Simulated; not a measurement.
# Hg4S6Y2, r2SCAN: a self-consistent calculation at fixed positions

Program: an electronic-structure code (development build), plane waves with its own PAW datasets. The cell is a stack of two films. It was generated, and needn't be a real material.

## Input

Lengths are in Å, energies in eV and positions fractional. Keys for the starting density, mixing and convergence are left out.

```yaml
crystal:
  lattice:
    - [3.978798, -0.036259, -0.003759]
    - [1.957997, 3.497908, -0.009603]
    - [-0.019572, -0.046431, 20.974891]
  atoms:
    - { symbol: Hg, position: [0.060766, 0.426216, 0.059824] }
    - { symbol: Hg, position: [0.405427, 0.719941, 0.239667] }
    - { symbol: Hg, position: [0.757005, 0.06238, 0.403815] }
    - { symbol: Hg, position: [0.098366, 0.356118, 0.586155] }
    - { symbol: S, position: [0.342247, 0.769095, 0.114768] }
    - { symbol: S, position: [0.730826, 0.101834, 0.278303] }
    - { symbol: S, position: [0.087364, 0.37488, 0.446725] }
    - { symbol: S, position: [0.403865, 0.732355, 0.617022] }
    - { symbol: "Y", position: [0.975663, 0.216813, 0.728398] }
    - { symbol: "Y", position: [0.315062, 0.517012, 0.868007] }
    - { symbol: S, position: [0.635842, 0.878905, 0.798674] }
    - { symbol: S, position: [0.951143, 0.200444, 0.937774] }
kpoints:
  mp_grid: { grid: [5, 5, 1], shift: [0.0, 0.5, 0.0] }
magnetization:
  spin_polarized: false
scf:
  occupations: { method: fermi_dirac }
  lower_state_search: "off"
hamiltonian:
  pseudopotentials: { kind: paw }
  xc: r2scan
basis:
  ecutwfc: 500
```

## Result

- Free energy: -68474.0951 eV per cell, -5706.1746 eV per atom (its zero depends on the PAW datasets)
- Energy extrapolated to zero smearing: -68474.0559 eV per cell
- Valence electrons: 138
- k-points at the start of the run: 13
- Spin: not polarised

Electrons near each atom are the smooth valence density's integral over a sphere (radii in Å: Hg 1.40, S 1.32, Y 1.40). The spheres may overlap, only waves up to 11 Å⁻¹ are summed, and the values aren't ionic charges.

| Atom | Electrons |
|---|---|
| Hg 1 | 18.52 |
| Hg 2 | 18.69 |
| Hg 3 | 18.66 |
| Hg 4 | 18.77 |
| S 5 | 5.30 |
| S 6 | 5.44 |
| S 7 | 5.36 |
| S 8 | 5.54 |
| Y 9 | 8.87 |
| Y 10 | 8.89 |
| S 11 | 5.56 |
| S 12 | 5.36 |

Long-wave Fourier components of the smooth valence density, as its integral over the cell times exp(-iG·r), in electrons:

| h k l | d, Å | Re | Im |
|---|---|---|---|
| 0 0 1 | 20.975 | -7.02 | -9.27 |
| 0 0 2 | 10.487 | -0.04 | -5.62 |
| 0 0 3 | 6.992 | 3.75 | 0.57 |
| 0 0 4 | 5.244 | -8.42 | -12.7 |
| 0 0 5 | 4.195 | 20.9 | -27.8 |
| 0 1 0 | 3.516 | -11.9 | -12.8 |
| 0 0 6 | 3.496 | -57.3 | -13.7 |
| 1 0 0 | 3.490 | 15.8 | -11.4 |
| 0 1 -1 | 3.470 | -30.9 | 17.8 |
| 0 1 1 | 3.465 | 0.41 | 2.87 |
| 1 0 1 | 3.443 | 3.93 | 2.72 |
| 1 0 -1 | 3.442 | -5.97 | -25.9 |
| 1 1 0 | 3.436 | -4.61 | -7.54 |
| 1 1 -1 | 3.393 | -4.32 | 7.30 |

This state isn't known to be the ground state.
